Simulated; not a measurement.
# Si4O2N4, PBE: a self-consistent calculation at fixed positions

Program: an electronic-structure code (development build), plane waves with its own PAW datasets. The cell matches entry 1001780 of the Crystallography Open Database, at 1.022 times its volume per atom.

## Input

Lengths are in Å, energies in eV and positions fractional. Keys for the starting density, mixing and convergence are left out.

```yaml
crystal:
  lattice:
    - [4.467494, 2.766935, 0.0]
    - [4.467494, -2.766935, 0.0]
    - [0.0, 0.0, -4.885078]
  atoms:
    - { symbol: Si, position: [0.3338, 0.0278, 0.731] }
    - { symbol: Si, position: [0.6662, 0.9722, 0.231] }
    - { symbol: Si, position: [0.9722, 0.6662, 0.731] }
    - { symbol: Si, position: [0.0278, 0.3338, 0.231] }
    - { symbol: O, position: [0.2125, 0.7875, 0.77] }
    - { symbol: O, position: [0.7875, 0.2125, 0.27] }
    - { symbol: "N", position: [0.3441, 0.0913, 0.376] }
    - { symbol: "N", position: [0.6559, 0.9087, 0.876] }
    - { symbol: "N", position: [0.9087, 0.6559, 0.376] }
    - { symbol: "N", position: [0.0913, 0.3441, 0.876] }
kpoints:
  mp_grid: { grid: [4, 4, 4], shift: [0.0, 0.0, 0.0] }
magnetization:
  spin_polarized: false
scf:
  occupations: { method: fermi_dirac }
  lower_state_search: "off"
hamiltonian:
  pseudopotentials: { kind: paw }
  xc: pbe
basis:
  ecutwfc: 420
```

## Result

- Free energy: -5225.0310 eV per cell, -522.5031 eV per atom (its zero depends on the PAW datasets)
- Energy extrapolated to zero smearing: -5225.0310 eV per cell
- Valence electrons: 48
- k-points at the start of the run: 21
- Spin: not polarised

Electrons near each atom are the smooth valence density's integral over a sphere (radii in Å: Si 1.40, O 0.95, N 1.02). The spheres may overlap, only waves up to 11 Å⁻¹ are summed, and the values aren't ionic charges.

| Atom | Electrons |
|---|---|
| Si 1 | 5.97 |
| Si 2 | 5.97 |
| Si 3 | 5.97 |
| Si 4 | 5.97 |
| O 5 | 5.93 |
| O 6 | 5.93 |
| N 7 | 5.36 |
| N 8 | 5.36 |
| N 9 | 5.36 |
| N 10 | 5.36 |

Long-wave Fourier components of the smooth valence density, as its integral over the cell times exp(-iG·r), in electrons:

| h k l | d, Å | Re | Im |
|---|---|---|---|
| 0 1 0 | 4.705 | 7.03 | 0.00 |
| 1 0 0 | 4.705 | 7.03 | 0.00 |
| 1 1 0 | 4.468 | -10.3 | 0.00 |
| 0 1 1 | 3.389 | -9.43 | -0.63 |
| 0 1 -1 | 3.389 | 9.43 | -0.63 |
| 1 0 1 | 3.389 | 9.43 | 0.63 |
| 1 0 -1 | 3.389 | -9.43 | 0.63 |
| 1 -1 0 | 2.767 | -8.89 | 0.00 |
| 1 2 0 | 2.623 | -4.40 | 0.00 |
| 2 1 0 | 2.623 | -4.40 | 0.00 |
| 0 0 2 | 2.442 | -9.18 | 13.4 |
| 1 -1 1 | 2.408 | -3.11 | 8.13 |
| 1 -1 -1 | 2.408 | 3.11 | 8.13 |
| 0 2 0 | 2.352 | -6.15 | 0.00 |

This state isn't known to be the ground state.
